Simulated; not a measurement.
# Zn4OI2, PBE with spin-orbit coupling: a self-consistent calculation at fixed positions

Program: an electronic-structure code (development build), plane waves with its own PAW datasets. The cell is a known structure type with other elements put in, at an estimated volume. It was generated, and needn't be a real material.

## Input

Lengths are in Å, energies in eV and positions fractional. Keys for the starting density, mixing and convergence are left out.

```yaml
crystal:
  lattice:
    - [0.0, 4.568853, 0.0]
    - [4.568853, 0.0, 0.0]
    - [2.284426, 2.284426, -7.338137]
  atoms:
    - { symbol: Zn, position: [0.5, 0.0, 0.0] }
    - { symbol: Zn, position: [0.0, 0.5, 0.0] }
    - { symbol: Zn, position: [0.1553, 0.1553, 0.6894] }
    - { symbol: Zn, position: [0.8447, 0.8447, 0.3106] }
    - { symbol: O, position: [0.0, 0.0, 0.0] }
    - { symbol: I, position: [0.3539, 0.3539, 0.2922] }
    - { symbol: I, position: [0.6461, 0.6461, 0.7078] }
kpoints:
  mp_grid: { grid: [4, 4, 3], shift: [0.5, 0.5, 0.0] }
magnetization:
  noncollinear: true
  spin_orbit: true
scf:
  occupations: { method: gaussian, width: 0.0851 }
hamiltonian:
  pseudopotentials: { kind: paw_fr }
  xc: pbe
basis:
  ecutwfc: 420
```

## Result

- Free energy: -28873.1707 eV per cell, -4124.7387 eV per atom (its zero depends on the PAW datasets)
- Energy extrapolated to zero smearing: -28873.1577 eV per cell
- Valence electrons: 88
- k-points at the start of the run: 16
- Spin: spinor wavefunctions, with every site's spin moment under 0.01 μB

Electrons near each atom are the smooth valence density's integral over a sphere (radii in Å: Zn 1.40, O 0.95, I 1.40). The spheres may overlap, only waves up to 11 Å⁻¹ are summed, and the values aren't ionic charges.

| Atom | Electrons |
|---|---|
| Zn 1 | 10.98 |
| Zn 2 | 10.98 |
| Zn 3 | 10.93 |
| Zn 4 | 10.93 |
| O 5 | 5.48 |
| I 6 | 15.09 |
| I 7 | 15.09 |

Long-wave Fourier components of the smooth valence density, as its integral over the cell times exp(-iG·r), in electrons:

| h k l | d, Å | Re | Im |
|---|---|---|---|
| 0 0 1 | 7.338 | 11.7 | 0.00 |
| 0 1 0 | 4.362 | 0.60 | 0.00 |
| 0 1 1 | 4.362 | 0.60 | 0.00 |
| 1 0 0 | 4.362 | 0.60 | 0.00 |
| 1 0 1 | 4.362 | 0.60 | 0.00 |
| 0 0 2 | 3.669 | -10.1 | 0.00 |
| 0 1 2 | 3.339 | 7.69 | 0.00 |
| 0 1 -1 | 3.339 | 7.69 | 0.00 |
| 1 0 2 | 3.339 | 7.69 | 0.00 |
| 1 0 -1 | 3.339 | 7.69 | 0.00 |
| 1 1 1 | 3.231 | 26.1 | 0.00 |
| 1 -1 0 | 3.231 | 26.1 | 0.00 |
| 1 1 0 | 2.957 | -23.7 | 0.00 |
| 1 1 2 | 2.957 | -23.7 | 0.00 |

This state isn't known to be the ground state.
